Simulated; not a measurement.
# Rb2Cl6Re, a composed functional: a self-consistent calculation at fixed positions

Program: an electronic-structure code (development build), plane waves with its own PAW datasets. The cell is a known structure type with other elements put in, then strained and with its atoms displaced. It was generated, and needn't be a real material.

## Input

Lengths are in Å, energies in eV and positions fractional. Keys for the starting density, mixing and convergence are left out.

```yaml
crystal:
  lattice:
    - [0.043901, 5.10459, 5.097177]
    - [5.149209, 0.011404, 5.129674]
    - [5.175405, 5.163282, -0.014791]
  atoms:
    - { symbol: Rb, position: [0.274866, 0.251668, 0.216344] }
    - { symbol: Rb, position: [0.765331, 0.778459, 0.734323] }
    - { symbol: Cl, position: [0.820382, 0.210663, 0.225344] }
    - { symbol: Cl, position: [0.235821, 0.773151, 0.260446] }
    - { symbol: Cl, position: [0.219297, 0.767429, 0.765688] }
    - { symbol: Cl, position: [0.779658, 0.246062, 0.750066] }
    - { symbol: Cl, position: [0.200833, 0.252012, 0.786402] }
    - { symbol: Cl, position: [0.796767, 0.766714, 0.220809] }
    - { symbol: Re, position: [0.994978, 0.983333, 0.015698] }
kpoints:
  mp_grid: { grid: [3, 3, 3], shift: [0.0, 0.0, 0.5] }
magnetization:
  spin_polarized: false
scf:
  occupations: { method: fermi_dirac }
  lower_state_search: "off"
hamiltonian:
  pseudopotentials: { kind: paw }
  xc: { exchange: { b88: 0.7, slater: 0.3 }, correlation: pbe }
basis:
  ecutwfc: 420
```

## Result

- Free energy: -23665.8238 eV per cell, -2629.5360 eV per atom (its zero depends on the PAW datasets)
- Energy extrapolated to zero smearing: -23665.6466 eV per cell
- Valence electrons: 75
- k-points at the start of the run: 14
- Spin: not polarised

Electrons near each atom are the smooth valence density's integral over a sphere (radii in Å: Rb 1.40, Cl 1.28, Re 1.40). The spheres may overlap, only waves up to 11 Å⁻¹ are summed, and the values aren't ionic charges.

| Atom | Electrons |
|---|---|
| Rb 1 | 7.43 |
| Rb 2 | 7.43 |
| Cl 3 | 6.29 |
| Cl 4 | 6.18 |
| Cl 5 | 6.22 |
| Cl 6 | 6.18 |
| Cl 7 | 6.22 |
| Cl 8 | 6.39 |
| Re 9 | 13.75 |

Long-wave Fourier components of the smooth valence density, as its integral over the cell times exp(-iG·r), in electrons:

| h k l | d, Å | Re | Im |
|---|---|---|---|
| 0 0 1 | 5.962 | 16.8 | -0.98 |
| 1 1 1 | 5.939 | 12.7 | 0.31 |
| 0 1 0 | 5.921 | 17.2 | 1.15 |
| 1 0 0 | 5.871 | 20.8 | -0.20 |
| 0 1 1 | 5.140 | 10.3 | -3.69 |
| 1 0 1 | 5.128 | 9.51 | -1.47 |
| 1 1 0 | 5.121 | 10.6 | 3.21 |
| 1 1 2 | 3.655 | 11.0 | 1.02 |
| 0 1 -1 | 3.640 | 10.8 | 0.34 |
| 1 2 1 | 3.634 | 10.8 | -1.18 |
| 1 0 -1 | 3.621 | 12.5 | -0.74 |
| 2 1 1 | 3.607 | 11.3 | -0.34 |
| 1 -1 0 | 3.606 | 12.0 | 0.91 |
| 1 0 2 | 3.111 | 7.43 | -1.46 |

This state isn't known to be the ground state.
